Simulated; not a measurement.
# F6VRb2K, a composed functional: a self-consistent calculation at fixed positions

Program: an electronic-structure code (development build), plane waves with its own PAW datasets. The cell is a known structure type with other elements put in, at an estimated volume. It was generated, and needn't be a real material.

## Input

Lengths are in Å, energies in eV and positions fractional. Keys for the starting density, mixing and convergence are left out.

```yaml
crystal:
  lattice:
    - [0.0, 4.42453797, 4.42453797]
    - [4.42453797, 0.0, 4.42453797]
    - [4.42453797, 4.42453797, 0.0]
  atoms:
    - { symbol: F, position: [0.7807, 0.2193, 0.2193] }
    - { symbol: F, position: [0.2193, 0.7807, 0.2193] }
    - { symbol: F, position: [0.2193, 0.7807, 0.7807] }
    - { symbol: F, position: [0.7807, 0.2193, 0.7807] }
    - { symbol: F, position: [0.2193, 0.2193, 0.7807] }
    - { symbol: F, position: [0.7807, 0.7807, 0.2193] }
    - { symbol: V, position: [0.0, 0.0, 0.0] }
    - { symbol: Rb, position: [0.25, 0.25, 0.25] }
    - { symbol: Rb, position: [0.75, 0.75, 0.75] }
    - { symbol: K, position: [0.5, 0.5, 0.5] }
kpoints:
  mp_grid: { grid: [4, 4, 4], shift: [0.0, 0.0, 0.0] }
magnetization:
  spin_polarized: false
scf:
  occupations: { method: fermi_dirac }
  lower_state_search: "off"
hamiltonian:
  pseudopotentials: { kind: paw }
  xc: { exchange: { rpw86: 0.12, rpbe: 0.88 }, correlation: lda }
basis:
  ecutwfc: 420
```

## Result

- Free energy: -16081.3082 eV per cell, -1608.1308 eV per atom (its zero depends on the PAW datasets)
- Energy extrapolated to zero smearing: -16081.1191 eV per cell
- Valence electrons: 82
- k-points at the start of the run: 8
- Spin: not polarised

Electrons near each atom are the smooth valence density's integral over a sphere (radii in Å: F 0.96, V 1.40, Rb 1.40, K 1.40). The spheres may overlap, only waves up to 11 Å⁻¹ are summed, and the values aren't ionic charges.

| Atom | Electrons |
|---|---|
| F 1 | 6.75 |
| F 2 | 6.75 |
| F 3 | 6.75 |
| F 4 | 6.75 |
| F 5 | 6.75 |
| F 6 | 6.75 |
| V 7 | 12.98 |
| Rb 8 | 7.46 |
| Rb 9 | 7.46 |
| K 10 | 7.96 |

Long-wave Fourier components of the smooth valence density, as its integral over the cell times exp(-iG·r), in electrons:

| h k l | d, Å | Re | Im |
|---|---|---|---|
| 0 0 1 | 5.109 | 11.1 | 0.00 |
| 0 1 0 | 5.109 | 11.1 | 0.00 |
| 1 0 0 | 5.109 | 11.1 | 0.00 |
| 1 1 1 | 5.109 | 11.1 | 0.00 |
| 0 1 1 | 4.425 | 18.4 | 0.00 |
| 1 0 1 | 4.425 | 18.4 | 0.00 |
| 1 1 0 | 4.425 | 18.4 | 0.00 |
| 0 1 -1 | 3.129 | 12.9 | 0.00 |
| 1 0 -1 | 3.129 | 12.9 | 0.00 |
| 1 1 2 | 3.129 | 12.9 | 0.00 |
| 1 2 1 | 3.129 | 12.9 | 0.00 |
| 1 -1 0 | 3.129 | 12.9 | 0.00 |
| 2 1 1 | 3.129 | 12.9 | 0.00 |
| 0 1 2 | 2.668 | 1.33 | 0.00 |

This state isn't known to be the ground state.
